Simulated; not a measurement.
# Sr2F12Pb2, PBE: a self-consistent calculation at fixed positions

Program: an electronic-structure code (development build), plane waves with its own PAW datasets. The cell is strained, with displaced atoms. It was generated, and needn't be a real material.

## Input

Lengths are in Å, energies in eV and positions fractional. Keys for the starting density, mixing and convergence are left out.

```yaml
crystal:
  lattice:
    - [5.207771, 0.004809, 0.008795]
    - [0.004809, 5.206583, -0.002682]
    - [0.015126, -0.004613, 8.988745]
  atoms:
    - { symbol: Sr, position: [0.022937, 0.048223, 0.044263] }
    - { symbol: Sr, position: [0.045552, 0.024738, 0.509956] }
    - { symbol: F, position: [0.171683, 0.194779, 0.241503] }
    - { symbol: F, position: [0.825418, 0.148221, 0.77434] }
    - { symbol: F, position: [0.790805, 0.815035, 0.257791] }
    - { symbol: F, position: [0.204528, 0.818552, 0.727082] }
    - { symbol: F, position: [0.816827, 0.820953, 0.729937] }
    - { symbol: F, position: [0.206022, 0.781274, 0.259561] }
    - { symbol: F, position: [0.263968, 0.200858, 0.7447] }
    - { symbol: F, position: [0.837119, 0.204405, 0.261389] }
    - { symbol: F, position: [0.023503, 0.506142, 0.494634] }
    - { symbol: F, position: [0.485833, 0.009819, 0.018306] }
    - { symbol: F, position: [0.452952, 0.495929, 0.042314] }
    - { symbol: F, position: [0.467983, 0.563892, 0.491229] }
    - { symbol: Pb, position: [0.531323, 0.491276, 0.250324] }
    - { symbol: Pb, position: [0.493999, 0.473301, 0.748346] }
kpoints:
  mp_grid: { grid: [4, 4, 2], shift: [0.5, 0.0, 0.5] }
magnetization:
  spin_polarized: false
scf:
  occupations: { method: fermi_dirac }
  lower_state_search: "off"
hamiltonian:
  pseudopotentials: { kind: paw }
  xc: pbe
basis:
  ecutwfc: 420
```

## Result

- Free energy: -40599.5052 eV per cell, -2537.4691 eV per atom (its zero depends on the PAW datasets)
- Energy extrapolated to zero smearing: -40599.4122 eV per cell
- Valence electrons: 132
- k-points at the start of the run: 16
- Spin: not polarised

Electrons near each atom are the smooth valence density's integral over a sphere (radii in Å: Sr 1.40, F 0.96, Pb 1.40). The spheres may overlap, only waves up to 11 Å⁻¹ are summed, and the values aren't ionic charges.

| Atom | Electrons |
|---|---|
| Sr 1 | 8.17 |
| Sr 2 | 7.99 |
| F 3 | 6.74 |
| F 4 | 6.61 |
| F 5 | 6.67 |
| F 6 | 6.65 |
| F 7 | 6.57 |
| F 8 | 6.66 |
| F 9 | 6.79 |
| F 10 | 6.70 |
| F 11 | 6.63 |
| F 12 | 6.65 |
| F 13 | 6.74 |
| F 14 | 6.65 |
| Pb 15 | 12.06 |
| Pb 16 | 12.08 |

Long-wave Fourier components of the smooth valence density, as its integral over the cell times exp(-iG·r), in electrons:

| h k l | d, Å | Re | Im |
|---|---|---|---|
| 0 0 1 | 8.989 | -2.66 | -5.28 |
| 1 0 0 | 5.208 | -3.11 | -7.41 |
| 0 1 0 | 5.207 | -0.45 | -2.83 |
| 1 0 1 | 4.513 | -10.6 | -0.76 |
| 0 1 -1 | 4.507 | 11.7 | -10.3 |
| 0 1 1 | 4.503 | 12.5 | -3.43 |
| 1 0 -1 | 4.500 | -15.3 | 3.57 |
| 0 0 2 | 4.494 | -33.2 | -8.34 |
| 1 1 0 | 3.685 | 32.2 | -1.36 |
| 1 -1 0 | 3.679 | 33.8 | 4.27 |
| 1 1 1 | 3.412 | -8.44 | -1.68 |
| 1 -1 1 | 3.408 | 4.22 | -0.54 |
| 1 0 2 | 3.408 | -3.73 | -5.30 |
| 1 1 -1 | 3.408 | 7.01 | 4.13 |

This state isn't known to be the ground state.
